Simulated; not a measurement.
# K2In2Te4, a composed functional: a self-consistent calculation at fixed positions

Program: an electronic-structure code (development build), plane waves with its own PAW datasets. The cell is strained, with displaced atoms. It was generated, and needn't be a real material.

## Input

Lengths are in Å, energies in eV and positions fractional. Keys for the starting density, mixing and convergence are left out.

```yaml
crystal:
  lattice:
    - [-4.175149, 4.301703, 3.592465]
    - [4.233855, -4.378501, 3.751801]
    - [4.145037, 4.348388, -3.68277]
  atoms:
    - { symbol: K, position: [0.208137, 0.25113, 0.988442] }
    - { symbol: K, position: [0.806192, 0.788124, 0.033931] }
    - { symbol: In, position: [0.783306, 0.278457, 0.519275] }
    - { symbol: In, position: [0.248546, 0.755811, 0.503224] }
    - { symbol: Te, position: [0.233111, 0.362618, 0.534144] }
    - { symbol: Te, position: [0.340358, 0.836205, 0.177027] }
    - { symbol: Te, position: [0.807583, 0.637464, 0.512816] }
    - { symbol: Te, position: [0.690877, 0.165756, 0.824709] }
kpoints:
  mp_grid: { grid: [2, 2, 2], shift: [0, 0, 0] }
magnetization:
  spin_polarized: false
scf:
  occupations: { method: fermi_dirac }
hamiltonian:
  pseudopotentials: { kind: paw }
  xc:
    exchange: pbe
    correlation: pbe
    exx: { coeff: 0.191, omega: 0.305 }
basis:
  ecutwfc: 420
```

## Result

The hybrid ran on the mesh above. Its free energy and density were then corrected to a 3×3×3 mesh, by adding the change that a PBE run showed between the two meshes.

- Free energy: -42216.8493 eV per cell, -5277.1062 eV per atom (its zero depends on the PAW datasets)
- Valence electrons: 108
- k-points at the start of the run: 8
- Spin: not polarised

Electrons near each atom are the smooth valence density's integral over a sphere (radii in Å: K 1.40, In 1.40, Te 1.40). The spheres may overlap, only waves up to 11 Å⁻¹ are summed, and the values aren't ionic charges.

| Atom | Electrons |
|---|---|
| K 1 | 7.85 |
| K 2 | 7.83 |
| In 3 | 11.60 |
| In 4 | 11.49 |
| Te 5 | 14.15 |
| Te 6 | 14.20 |
| Te 7 | 14.25 |
| Te 8 | 14.25 |

Long-wave Fourier components of the smooth valence density, as the integral over the cell of the density times exp(-iG·r), in electrons:

| h k l | d, Å | Re | Im |
|---|---|---|---|
| 1 -1 0 | 6.038 | -18.8 | 1.49 |
| 0 0 1 | 5.997 | -22.1 | 4.49 |
| 0 1 -1 | 5.656 | 1.40 | 2.42 |
| 0 1 0 | 5.566 | -3.62 | -0.14 |
| 1 0 0 | 5.541 | 0.77 | -0.06 |
| 1 0 -1 | 5.478 | 9.10 | -1.53 |
| 1 -1 1 | 4.324 | 4.19 | 4.27 |
| 1 -1 -1 | 4.189 | 9.58 | 3.88 |
| 1 1 -1 | 3.671 | 13.9 | 1.71 |
| 1 -2 1 | 3.449 | 28.4 | -7.00 |
| 0 1 -2 | 3.413 | -33.1 | -3.41 |
| 1 -2 0 | 3.394 | -32.6 | 3.55 |
| 1 0 1 | 3.382 | -21.8 | 2.99 |
| 2 -1 0 | 3.376 | 29.5 | -6.02 |

This state isn't known to be the ground state.
